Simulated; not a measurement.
# YB2, a composed functional: a self-consistent calculation at fixed positions

Program: an electronic-structure code (development build), plane waves with its own PAW datasets. The cell is a known structure type with other elements put in, then strained and with its atoms displaced. It was generated, and needn't be a real material.

## Input

Lengths are in Å, energies in eV and positions fractional. Keys for the starting density, mixing and convergence are left out.

```yaml
crystal:
  lattice:
    - [0.035979, 3.502324, -0.015008]
    - [3.615567, 0.035979, 0.006505]
    - [1.820299, 1.78178, -2.970659]
  atoms:
    - { symbol: "Y", position: [0.011177, 0.022822, 0.979288] }
    - { symbol: B, position: [0.386335, 0.402594, 0.222076] }
    - { symbol: B, position: [0.656308, 0.631243, 0.769403] }
kpoints:
  mp_grid: { grid: [6, 6, 6], shift: [0.0, 0.5, 0.0] }
magnetization:
  spin_polarized: false
scf:
  occupations: { method: cold, width: 0.041 }
  lower_state_search: "off"
hamiltonian:
  pseudopotentials: { kind: paw }
  xc: { exchange: rpw86, correlation: pbe }
basis:
  ecutwfc: 420
```

## Result

- Free energy: -4201.7429 eV per cell, -1400.5810 eV per atom (its zero depends on the PAW datasets)
- Energy extrapolated to zero smearing: -4201.7429 eV per cell
- Valence electrons: 17
- k-points at the start of the run: 108
- Spin: not polarised

Electrons near each atom are the smooth valence density's integral over a sphere (radii in Å: Y 1.40, B 1.15). The spheres may overlap, only waves up to 11 Å⁻¹ are summed, and the values aren't ionic charges.

| Atom | Electrons |
|---|---|
| Y 1 | 9.29 |
| B 2 | 3.40 |
| B 3 | 3.38 |

Long-wave Fourier components of the smooth valence density, as its integral over the cell times exp(-iG·r), in electrons:

| h k l | d, Å | Re | Im |
|---|---|---|---|
| 0 1 0 | 3.092 | 3.09 | -0.54 |
| 0 1 1 | 3.082 | 3.11 | 0.12 |
| 1 0 1 | 3.027 | 2.82 | 0.60 |
| 1 0 0 | 3.004 | 3.35 | -0.11 |
| 0 0 1 | 2.966 | 5.73 | 0.68 |
| 1 1 1 | 2.541 | 6.46 | -0.84 |
| 1 -1 0 | 2.490 | 6.27 | 0.23 |
| 1 1 2 | 1.933 | 3.00 | 0.05 |
| 1 1 0 | 1.926 | 2.73 | -0.59 |
| 1 -1 1 | 1.915 | 2.89 | 0.52 |
| 1 -1 -1 | 1.899 | 2.72 | -0.15 |
| 0 2 1 | 1.808 | 2.93 | -0.48 |
| 2 0 1 | 1.751 | 2.66 | -0.17 |
| 0 1 -1 | 1.738 | 2.00 | -0.54 |

This state isn't known to be the ground state.
